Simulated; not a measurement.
# Ba2Au4S4, PBE: a self-consistent calculation at fixed positions

Program: an electronic-structure code (development build), plane waves with its own PAW datasets. The cell is strained, with displaced atoms. It was generated, and needn't be a real material.

## Input

Lengths are in Å, energies in eV and positions fractional. Keys for the starting density, mixing and convergence are left out.

```yaml
crystal:
  lattice:
    - [-0.006378, 6.459219, 0.000559]
    - [6.454501, -0.006378, -0.012271]
    - [3.23634, 3.225861, -6.506209]
  atoms:
    - { symbol: Ba, position: [0.38227, 0.635676, 0.737807] }
    - { symbol: Ba, position: [0.640857, 0.374212, 0.246222] }
    - { symbol: Au, position: [0.988562, 0.494305, 0.501895] }
    - { symbol: Au, position: [0.482515, 0.00051, 0.011299] }
    - { symbol: Au, position: [0.996662, 0.001036, 0.501245] }
    - { symbol: Au, position: [0.998985, 0.987429, 0.007435] }
    - { symbol: S, position: [0.14063, 0.397807, 0.228814] }
    - { symbol: S, position: [0.380044, 0.123241, 0.736932] }
    - { symbol: S, position: [0.877753, 0.619366, 0.758669] }
    - { symbol: S, position: [0.616128, 0.871803, 0.274654] }
kpoints:
  mp_grid: { grid: [3, 3, 3], shift: [0.0, 0.5, 0.0] }
magnetization:
  spin_polarized: false
scf:
  occupations: { method: fermi_dirac }
  lower_state_search: "off"
hamiltonian:
  pseudopotentials: { kind: paw }
  xc: pbe
basis:
  ecutwfc: 420
```

## Result

- Free energy: -68114.0907 eV per cell, -6811.4091 eV per atom (its zero depends on the PAW datasets)
- Energy extrapolated to zero smearing: -68114.0907 eV per cell
- Valence electrons: 120
- k-points at the start of the run: 14
- Spin: not polarised

Electrons near each atom are the smooth valence density's integral over a sphere (radii in Å: Ba 1.40, Au 1.40, S 1.32). The spheres may overlap, only waves up to 11 Å⁻¹ are summed, and the values aren't ionic charges.

| Atom | Electrons |
|---|---|
| Ba 1 | 7.35 |
| Ba 2 | 7.33 |
| Au 3 | 17.89 |
| Au 4 | 17.82 |
| Au 5 | 17.84 |
| Au 6 | 17.85 |
| S 7 | 5.42 |
| S 8 | 5.43 |
| S 9 | 5.47 |
| S 10 | 5.42 |

Long-wave Fourier components of the smooth valence density, as its integral over the cell times exp(-iG·r), in electrons:

| h k l | d, Å | Re | Im |
|---|---|---|---|
| 0 0 1 | 6.500 | -0.71 | -1.59 |
| 0 1 1 | 5.790 | 22.1 | -0.28 |
| 1 0 0 | 5.785 | 22.8 | 0.07 |
| 1 0 1 | 5.784 | -21.7 | -2.83 |
| 0 1 0 | 5.772 | 22.8 | 1.37 |
| 1 -1 0 | 4.570 | -1.45 | -2.90 |
| 1 1 1 | 4.561 | 0.62 | 1.41 |
| 1 -1 -1 | 3.744 | -4.35 | -3.51 |
| 1 1 2 | 3.738 | 4.53 | -1.31 |
| 1 -1 1 | 3.734 | 4.45 | -2.28 |
| 1 1 0 | 3.729 | -4.44 | -1.96 |
| 0 1 2 | 3.604 | 31.7 | -1.68 |
| 1 0 -1 | 3.599 | -31.4 | -3.13 |
| 1 0 2 | 3.598 | 30.8 | -0.20 |

This state isn't known to be the ground state.
